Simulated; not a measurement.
# Pb4Zn3O8Cl, PBE: a self-consistent calculation at fixed positions

Program: an electronic-structure code (development build), plane waves with its own PAW datasets. The cell is a known structure type with other elements put in, then strained and with its atoms displaced. It was generated, and needn't be a real material.

## Input

Lengths are in Å, energies in eV and positions fractional. Keys for the starting density, mixing and convergence are left out.

```yaml
crystal:
  lattice:
    - [4.005236, -0.026375, -0.013033]
    - [-0.026375, 4.03758, 0.011196]
    - [-0.050901, 0.043729, 15.798297]
  atoms:
    - { symbol: Pb, position: [0.006707, 0.006637, 0.003044] }
    - { symbol: Pb, position: [0.013141, 0.998287, 0.236003] }
    - { symbol: Pb, position: [0.01988, 0.024727, 0.508764] }
    - { symbol: Pb, position: [0.010926, 0.020679, 0.739266] }
    - { symbol: Zn, position: [0.480589, 0.472031, 0.365225] }
    - { symbol: Zn, position: [0.490587, 0.501962, 0.623188] }
    - { symbol: Zn, position: [0.480527, 0.455215, 0.877845] }
    - { symbol: O, position: [0.522268, 0.993848, 0.346209] }
    - { symbol: O, position: [0.053081, 0.511772, 0.324813] }
    - { symbol: O, position: [0.480146, 0.505144, 0.486027] }
    - { symbol: O, position: [0.480201, 0.979536, 0.620542] }
    - { symbol: O, position: [0.985797, 0.547437, 0.612277] }
    - { symbol: O, position: [0.521154, 0.537143, 0.747669] }
    - { symbol: O, position: [0.518594, 0.98412, 0.919079] }
    - { symbol: O, position: [0.998973, 0.519545, 0.919721] }
    - { symbol: Cl, position: [0.504811, 0.529123, 0.129343] }
kpoints:
  mp_grid: { grid: [5, 5, 2], shift: [0.0, 0.0, 0.0] }
magnetization:
  spin_polarized: false
scf:
  occupations: { method: fermi_dirac }
  lower_state_search: "off"
hamiltonian:
  pseudopotentials: { kind: paw }
  xc: pbe
basis:
  ecutwfc: 420
```

## Result

- Free energy: -63196.1406 eV per cell, -3949.7588 eV per atom (its zero depends on the PAW datasets)
- Energy extrapolated to zero smearing: -63195.9515 eV per cell
- Valence electrons: 147
- k-points at the start of the run: 26
- Spin: not polarised

Electrons near each atom are the smooth valence density's integral over a sphere (radii in Å: Pb 1.40, Zn 1.40, O 0.95, Cl 1.28). The spheres may overlap, only waves up to 11 Å⁻¹ are summed, and the values aren't ionic charges.

| Atom | Electrons |
|---|---|
| Pb 1 | 11.86 |
| Pb 2 | 11.77 |
| Pb 3 | 11.74 |
| Pb 4 | 11.71 |
| Zn 5 | 11.93 |
| Zn 6 | 11.92 |
| Zn 7 | 11.37 |
| O 8 | 5.52 |
| O 9 | 5.56 |
| O 10 | 5.52 |
| O 11 | 5.58 |
| O 12 | 5.57 |
| O 13 | 5.55 |
| O 14 | 5.55 |
| O 15 | 5.55 |
| Cl 16 | 6.16 |

Long-wave Fourier components of the smooth valence density, as its integral over the cell times exp(-iG·r), in electrons:

| h k l | d, Å | Re | Im |
|---|---|---|---|
| 0 0 1 | 15.798 | -13.3 | 12.1 |
| 0 0 2 | 7.899 | 1.03 | 8.33 |
| 0 0 3 | 5.266 | 16.6 | 19.3 |
| 0 1 0 | 4.037 | -5.13 | -1.04 |
| 1 0 0 | 4.005 | -5.99 | -6.20 |
| 0 0 4 | 3.950 | -6.53 | 2.24 |
| 0 1 1 | 3.917 | 7.95 | -6.46 |
| 0 1 -1 | 3.906 | 8.26 | 5.96 |
| 1 0 -1 | 3.888 | 10.3 | 10.1 |
| 1 0 1 | 3.876 | 7.42 | -4.57 |
| 0 1 2 | 3.603 | 6.99 | -9.58 |
| 0 1 -2 | 3.587 | -3.77 | 7.49 |
| 1 0 -2 | 3.581 | -0.94 | 9.78 |
| 1 0 2 | 3.563 | 2.14 | -10.3 |

This state isn't known to be the ground state.
